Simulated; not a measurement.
# Hg2Pd2, PBE: a self-consistent calculation at fixed positions

Program: an electronic-structure code (development build), plane waves with its own PAW datasets. The cell is a known structure type with other elements put in, at an estimated volume. It was generated, and needn't be a real material.

## Input

Lengths are in Å, energies in eV and positions fractional. Keys for the starting density, mixing and convergence are left out.

```yaml
crystal:
  lattice:
    - [4.651399, 0.0, 0.0]
    - [0.0, 4.651399, 0.0]
    - [0.0, 0.0, 3.795995]
  atoms:
    - { symbol: Hg, position: [0.0, 0.5, 0.5] }
    - { symbol: Hg, position: [0.5, 0.0, 0.5] }
    - { symbol: Pd, position: [0.0, 0.0, 0.0] }
    - { symbol: Pd, position: [0.5, 0.5, 0.0] }
kpoints:
  mp_grid: { grid: [4, 4, 5], shift: [0.0, 0.0, 0.0] }
magnetization:
  spin_polarized: false
scf:
  occupations: { method: fermi_dirac }
  lower_state_search: "off"
hamiltonian:
  pseudopotentials: { kind: paw }
  xc: pbe
basis:
  ecutwfc: 420
```

## Result

- Free energy: -41573.0118 eV per cell, -10393.2530 eV per atom (its zero depends on the PAW datasets)
- Energy extrapolated to zero smearing: -41572.9933 eV per cell
- Valence electrons: 76
- k-points at the start of the run: 18
- Spin: not polarised

Electrons near each atom are the smooth valence density's integral over a sphere (radii in Å: Hg 1.40, Pd 1.40). The spheres may overlap, only waves up to 11 Å⁻¹ are summed, and the values aren't ionic charges.

| Atom | Electrons |
|---|---|
| Hg 1 | 18.50 |
| Hg 2 | 18.50 |
| Pd 3 | 17.03 |
| Pd 4 | 17.03 |

Long-wave Fourier components of the smooth valence density, as its integral over the cell times exp(-iG·r), in electrons:

| h k l | d, Å | Re | Im |
|---|---|---|---|
| 0 0 1 | 3.796 | -2.16 | 0.00 |
| 1 1 0 | 3.289 | -1.87 | 0.00 |
| 1 -1 0 | 3.289 | -1.87 | 0.00 |
| 1 1 1 | 2.486 | 40.3 | 0.00 |
| 1 1 -1 | 2.486 | 40.3 | 0.00 |
| 1 -1 1 | 2.486 | 40.3 | 0.00 |
| 1 -1 -1 | 2.486 | 40.3 | 0.00 |
| 0 2 0 | 2.326 | 37.4 | 0.00 |
| 2 0 0 | 2.326 | 37.4 | 0.00 |
| 0 2 1 | 1.983 | -0.64 | 0.00 |
| 0 2 -1 | 1.983 | -0.64 | 0.00 |
| 2 0 1 | 1.983 | -0.64 | 0.00 |
| 2 0 -1 | 1.983 | -0.64 | 0.00 |
| 0 0 2 | 1.898 | 27.9 | 0.00 |

This state isn't known to be the ground state.
